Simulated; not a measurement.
# Rh4Lu2, PBE with spin-orbit coupling: a self-consistent calculation at fixed positions

Program: an electronic-structure code (development build), plane waves with its own PAW datasets. The cell is a known structure type with other elements put in, at an estimated volume. It was generated, and needn't be a real material.

## Input

Lengths are in Å, energies in eV and positions fractional. Keys for the starting density, mixing and convergence are left out.

```yaml
crystal:
  lattice:
    - [0.0, 3.694323, 3.694323]
    - [3.694323, 0.0, 3.694323]
    - [3.694323, 3.694323, 0.0]
  atoms:
    - { symbol: Rh, position: [0.625, 0.625, 0.625], spin: 1, spin_axis: [0.0, 0.70711, 0.70711] }
    - { symbol: Rh, position: [0.125, 0.625, 0.625], spin: 1, spin_axis: [0.0, 0.70711, 0.70711] }
    - { symbol: Rh, position: [0.625, 0.625, 0.125], spin: 1, spin_axis: [0.0, 0.70711, 0.70711] }
    - { symbol: Rh, position: [0.625, 0.125, 0.625], spin: 1, spin_axis: [0.0, 0.70711, 0.70711] }
    - { symbol: Lu, position: [0.0, 0.0, 0.0] }
    - { symbol: Lu, position: [0.25, 0.25, 0.25] }
kpoints:
  mp_grid: { grid: [4, 4, 4], shift: [0.0, 0.0, 0.0] }
magnetization:
  noncollinear: true
  spin_orbit: true
scf:
  occupations: { method: gaussian, width: 0.0109 }
hamiltonian:
  pseudopotentials: { kind: paw_fr }
  xc: pbe
basis:
  ecutwfc: 420
```

## Result

- Free energy: -55122.1432 eV per cell, -9187.0239 eV per atom (its zero depends on the PAW datasets)
- Energy extrapolated to zero smearing: -55122.1430 eV per cell
- Valence electrons: 118
- k-points at the start of the run: 18
- Spin: spinor wavefunctions
- Total spin moment of the cell: about (0.0, 0.2, 0.2) μB

Electrons near each atom are the smooth valence density's integral over a sphere (radii in Å: Rh 1.40, Lu 1.40). The spheres may overlap, only waves up to 11 Å⁻¹ are summed, and the values aren't ionic charges. The spin moments are the program's own, under a smooth weight round each atom that overlaps its neighbours', so an atom can show some of a neighbour's spin and they needn't add up to the total.

| Atom | Electrons | Spin moment (x, y, z), μB |
|---|---|---|
| Rh 1 | 16.48 | 0.00, 0.05, 0.05 |
| Rh 2 | 16.48 | 0.00, 0.05, 0.05 |
| Rh 3 | 16.49 | 0.00, 0.04, 0.04 |
| Rh 4 | 16.49 | 0.00, 0.04, 0.04 |
| Lu 5 | 22.96 | 0.00, 0.00, 0.00 |
| Lu 6 | 22.96 | 0.00, 0.00, 0.00 |

Long-wave Fourier components of the smooth valence density, as the integral over the cell of the density times exp(-iG·r), in electrons:

| h k l | d, Å | Re | Im |
|---|---|---|---|
| 0 0 1 | 4.266 | 1.33 | -1.33 |
| 0 1 0 | 4.266 | 1.33 | -1.33 |
| 1 0 0 | 4.266 | 1.33 | -1.33 |
| 1 1 1 | 4.266 | 1.33 | 1.33 |
| 1 2 1 | 2.612 | 31.3 | 0.00 |
| 2 1 1 | 2.612 | 31.3 | 0.00 |
| 0 1 -1 | 2.612 | 31.3 | 0.00 |
| 1 0 -1 | 2.612 | 31.3 | 0.00 |
| 1 1 2 | 2.612 | 31.3 | 0.00 |
| 1 -1 0 | 2.612 | 31.3 | 0.00 |
| 0 1 2 | 2.228 | 24.9 | 24.9 |
| 0 2 1 | 2.228 | 24.9 | 24.9 |
| 1 0 2 | 2.228 | 24.9 | 24.9 |
| 1 1 -1 | 2.228 | 24.9 | -24.9 |

This state isn't known to be the ground state.
